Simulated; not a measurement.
# Rh4Lu2, a composed functional: a self-consistent calculation at fixed positions

Program: an electronic-structure code (development build), plane waves with its own PAW datasets. The cell is a known structure type with other elements put in, then strained and with its atoms displaced. It was generated, and needn't be a real material.

## Input

Lengths are in Å, energies in eV and positions fractional. Keys for the starting density, mixing and convergence are left out.

```yaml
crystal:
  lattice:
    - [-0.122773, 3.786598, 3.676303]
    - [3.587679, -0.086412, 3.639942]
    - [3.648363, 3.810922, -0.147096]
  atoms:
    - { symbol: Rh, position: [0.670175, 0.5691, 0.668766] }
    - { symbol: Rh, position: [0.152084, 0.55805, 0.618014] }
    - { symbol: Rh, position: [0.640759, 0.697177, 0.075238] }
    - { symbol: Rh, position: [0.627516, 0.072837, 0.645792] }
    - { symbol: Lu, position: [0.976963, 0.035845, 0.005388] }
    - { symbol: Lu, position: [0.221046, 0.256659, 0.231928] }
kpoints:
  mp_grid: { grid: [3, 3, 2], shift: [0, 0, 0] }
magnetization:
  spin_polarized: false
scf:
  occupations: { method: fermi_dirac }
hamiltonian:
  pseudopotentials: { kind: paw }
  xc:
    exchange: pbe
    correlation: pbe
    exx: { coeff: 0.341, omega: 0.22 }
basis:
  ecutwfc: 420
```

## Result

The hybrid ran on the mesh above. Its free energy and density were then corrected to a 4×4×4 mesh, by adding the change that a PBE run showed between the two meshes.

- Free energy: -55088.7394 eV per cell, -9181.4566 eV per atom (its zero depends on the PAW datasets)
- Valence electrons: 118
- k-points at the start of the run: 10
- Spin: not polarised

Electrons near each atom are the smooth valence density's integral over a sphere (radii in Å: Rh 1.40, Lu 1.40). The spheres may overlap, only waves up to 11 Å⁻¹ are summed, and the values aren't ionic charges.

| Atom | Electrons |
|---|---|
| Rh 1 | 16.63 |
| Rh 2 | 16.50 |
| Rh 3 | 16.70 |
| Rh 4 | 16.72 |
| Lu 5 | 22.95 |
| Lu 6 | 22.87 |

Long-wave Fourier components of the smooth valence density, as the integral over the cell of the density times exp(-iG·r), in electrons:

| h k l | d, Å | Re | Im |
|---|---|---|---|
| 0 0 1 | 4.419 | 9.88 | 4.72 |
| 1 0 0 | 4.383 | 7.17 | 4.00 |
| 0 1 0 | 4.319 | 1.73 | -7.59 |
| 1 1 1 | 4.191 | 0.84 | -5.17 |
| 1 0 1 | 3.840 | -8.97 | -1.77 |
| 1 1 0 | 3.727 | -12.6 | -3.31 |
| 0 1 1 | 3.676 | 5.31 | -5.30 |
| 0 1 -1 | 2.715 | 32.8 | 6.25 |
| 1 0 -1 | 2.685 | 32.6 | 10.9 |
| 1 -1 0 | 2.679 | 30.1 | 15.7 |
| 2 1 1 | 2.635 | 30.5 | 8.89 |
| 1 1 2 | 2.632 | 30.8 | 10.7 |
| 1 2 1 | 2.554 | 26.4 | -7.59 |
| 1 -1 1 | 2.319 | 32.0 | -17.6 |

This state isn't known to be the ground state.
